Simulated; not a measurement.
# Ba10H10Cl10, LDA: a self-consistent calculation at fixed positions

Program: an electronic-structure code (development build), plane waves with its own PAW datasets. The cell is a slab in vacuum. It was generated, and needn't be a real material.

## Input

Lengths are in Å, energies in eV and positions fractional. Keys for the starting density, mixing and convergence are left out.

```yaml
crystal:
  lattice:
    - [4.243006, 0.0, 0.0]
    - [-0.152329, -4.336867, 0.0]
    - [0.0, 0.0, 45.755679]
  atoms:
    - { symbol: Ba, position: [0.490269, 0.033148, 0.050129] }
    - { symbol: Ba, position: [0.382067, 0.00418, 0.202411] }
    - { symbol: Ba, position: [0.355229, 0.999313, 0.366211] }
    - { symbol: Ba, position: [0.306969, 0.093135, 0.5094] }
    - { symbol: Ba, position: [0.319568, 0.010482, 0.667806] }
    - { symbol: Ba, position: [0.909387, 0.485842, 0.137539] }
    - { symbol: Ba, position: [0.913775, 0.570732, 0.292681] }
    - { symbol: Ba, position: [0.783757, 0.539705, 0.449781] }
    - { symbol: Ba, position: [0.748717, 0.569935, 0.601016] }
    - { symbol: Ba, position: [0.704539, 0.534651, 0.756911] }
    - { symbol: H, position: [0.012509, 0.039777, 0.015951] }
    - { symbol: H, position: [0.946748, 0.066, 0.177471] }
    - { symbol: H, position: [0.973986, 0.023506, 0.335642] }
    - { symbol: H, position: [0.762475, 0.069752, 0.476245] }
    - { symbol: H, position: [0.730105, 0.06445, 0.635949] }
    - { symbol: H, position: [0.500637, 0.458994, 0.010503] }
    - { symbol: H, position: [0.402657, 0.51001, 0.168778] }
    - { symbol: H, position: [0.359024, 0.553043, 0.325536] }
    - { symbol: H, position: [0.360322, 0.468839, 0.480278] }
    - { symbol: H, position: [0.197909, 0.510487, 0.633851] }
    - { symbol: Cl, position: [0.535105, 0.949456, 0.126353] }
    - { symbol: Cl, position: [0.380322, 0.989155, 0.270398] }
    - { symbol: Cl, position: [0.367121, 0.000161, 0.428194] }
    - { symbol: Cl, position: [0.187277, 0.014055, 0.588293] }
    - { symbol: Cl, position: [0.264009, 0.931929, 0.732906] }
    - { symbol: Cl, position: [0.895379, 0.477386, 0.069099] }
    - { symbol: Cl, position: [0.91658, 0.52741, 0.226087] }
    - { symbol: Cl, position: [0.899256, 0.560902, 0.390524] }
    - { symbol: Cl, position: [0.783291, 0.454772, 0.537859] }
    - { symbol: Cl, position: [0.725983, 0.540262, 0.684552] }
kpoints:
  mp_grid: { grid: [4, 4, 1], shift: [0.0, 0.5, 0.0] }
magnetization:
  spin_polarized: false
scf:
  occupations: { method: fermi_dirac }
  lower_state_search: "off"
hamiltonian:
  pseudopotentials: { kind: paw }
  xc: lda
basis:
  ecutwfc: 420
```

## Result

- Free energy: -68432.1960 eV per cell, -2281.0732 eV per atom (its zero depends on the PAW datasets)
- Energy extrapolated to zero smearing: -68432.1006 eV per cell
- Valence electrons: 180
- k-points at the start of the run: 8
- Spin: not polarised

Electrons near each atom are the smooth valence density's integral over a sphere (radii in Å: Ba 1.40, H 0.66, Cl 1.28). The spheres may overlap, only waves up to 11 Å⁻¹ are summed, and the values aren't ionic charges.

| Atom | Electrons |
|---|---|
| Ba 1 | 7.39 |
| Ba 2 | 7.40 |
| Ba 3 | 7.43 |
| Ba 4 | 7.43 |
| Ba 5 | 7.43 |
| Ba 6 | 7.45 |
| Ba 7 | 7.37 |
| Ba 8 | 7.46 |
| Ba 9 | 7.43 |
| Ba 10 | 7.35 |
| H 11 | 0.52 |
| H 12 | 0.65 |
| H 13 | 0.64 |
| H 14 | 0.65 |
| H 15 | 0.64 |
| H 16 | 0.49 |
| H 17 | 0.63 |
| H 18 | 0.61 |
| H 19 | 0.68 |
| H 20 | 0.62 |
| Cl 21 | 6.28 |
| Cl 22 | 6.23 |
| Cl 23 | 6.26 |
| Cl 24 | 6.25 |
| Cl 25 | 6.23 |
| Cl 26 | 6.25 |
| Cl 27 | 6.21 |
| Cl 28 | 6.26 |
| Cl 29 | 6.24 |
| Cl 30 | 6.24 |

Long-wave Fourier components of the smooth valence density, as the integral over the cell of the density times exp(-iG·r), in electrons:

| h k l | d, Å | Re | Im |
|---|---|---|---|
| 0 0 1 | 45.756 | -40.2 | -28.2 |
| 0 0 2 | 22.878 | -9.46 | -36.4 |
| 0 0 3 | 15.252 | 5.30 | -20.8 |
| 0 0 4 | 11.439 | 2.90 | 3.54 |
| 0 0 5 | 9.151 | -2.33 | -4.54 |
| 0 0 6 | 7.626 | -15.4 | -6.97 |
| 0 0 7 | 6.537 | 2.97 | -5.84 |
| 0 0 8 | 5.720 | 3.61 | -8.26 |
| 0 0 9 | 5.084 | -6.95 | -1.82 |
| 0 0 10 | 4.576 | -5.95 | 2.69 |
| 0 1 0 | 4.337 | 0.38 | 6.19 |
| 0 1 1 | 4.317 | 1.12 | -4.58 |
| 0 1 -1 | 4.317 | 0.48 | 0.88 |
| 0 1 2 | 4.261 | -1.73 | -11.9 |

This state isn't known to be the ground state.
